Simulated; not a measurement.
# Ce2Sn2Au2, PBE +U: a self-consistent calculation at fixed positions

Program: an electronic-structure code (development build), plane waves with its own PAW datasets. The cell matches entry 7209380 of the Crystallography Open Database, at 0.992 times its volume per atom.

## Input

Lengths are in Å, energies in eV and positions fractional. Keys for the starting density, mixing and convergence are left out.

```yaml
crystal:
  lattice:
    - [4.71365665, 0.0, 0.0]
    - [-2.35682833, 4.08214433, 0.0]
    - [0.0, 0.0, 7.69421932]
  atoms:
    - { symbol: Ce, position: [0.0, 0.0, 0.02326] }
    - { symbol: Ce, position: [0.0, 0.0, 0.52326] }
    - { symbol: Sn, position: [0.6667, 0.3333, 0.8014] }
    - { symbol: Sn, position: [0.3334, 0.6667, 0.3014] }
    - { symbol: Au, position: [0.6667, 0.3333, 0.22] }
    - { symbol: Au, position: [0.3334, 0.6667, 0.72] }
kpoints:
  mp_grid: { grid: [5, 5, 3], shift: [0.0, 0.0, 0.0] }
magnetization:
  spin_polarized: true
scf:
  occupations: { method: fermi_dirac }
hamiltonian:
  pseudopotentials: { kind: paw }
  xc: pbe
  hubbard:
    projectors: all-electron-ortho-atomic
    sites: [{ species: Ce, l: f, u: 5.96, j: 0.62 }]
basis:
  ecutwfc: 420
```

## Result

- Free energy: -51501.6850 eV per cell, -8583.6142 eV per atom (its zero depends on the PAW datasets)
- Energy extrapolated to zero smearing: -51501.6663 eV per cell
- Valence electrons: 90
- k-points at the start of the run: 24
- Spin: collinear
- Total spin moment of the cell: about 2.1 μB

Electrons near each atom are the smooth valence density's integral over a sphere (radii in Å: Ce 1.40, Sn 1.40, Au 1.40). The spheres may overlap, only waves up to 11 Å⁻¹ are summed, and the values aren't ionic charges. The spin moments are the program's own, from other spheres that don't overlap.

| Atom | Electrons | Spin moment, μB |
|---|---|---|
| Ce 1 | 9.32 | 1.00 |
| Ce 2 | 9.32 | 1.00 |
| Sn 3 | 12.40 | -0.01 |
| Sn 4 | 12.40 | -0.01 |
| Au 5 | 17.94 | 0.00 |
| Au 6 | 17.94 | 0.00 |

Long-wave Fourier components of the smooth valence density, as its integral over the cell times exp(-iG·r), in electrons:

| h k l | d, Å | Re | Im |
|---|---|---|---|
| 1 -1 0 | 4.082 | -11.0 | 0.01 |
| 1 0 0 | 4.082 | -11.0 | 0.01 |
| 0 1 0 | 4.082 | -11.0 | 0.00 |
| 0 0 2 | 3.847 | -29.4 | -2.21 |
| 1 -1 1 | 3.606 | -7.48 | -9.60 |
| 1 -1 -1 | 3.606 | 7.47 | -9.60 |
| 1 0 1 | 3.606 | 7.48 | 9.60 |
| 1 0 -1 | 3.606 | -7.47 | 9.60 |
| 0 1 1 | 3.606 | -7.47 | -9.60 |
| 0 1 -1 | 3.606 | 7.47 | -9.60 |
| 1 -1 2 | 2.800 | 23.9 | -2.93 |
| 1 -1 -2 | 2.800 | 23.9 | 2.92 |
| 1 0 2 | 2.800 | 23.9 | -2.93 |
| 1 0 -2 | 2.800 | 23.9 | 2.92 |

This state isn't known to be the ground state. An open f shell has many self-consistent states, and a run often ends in a higher one.
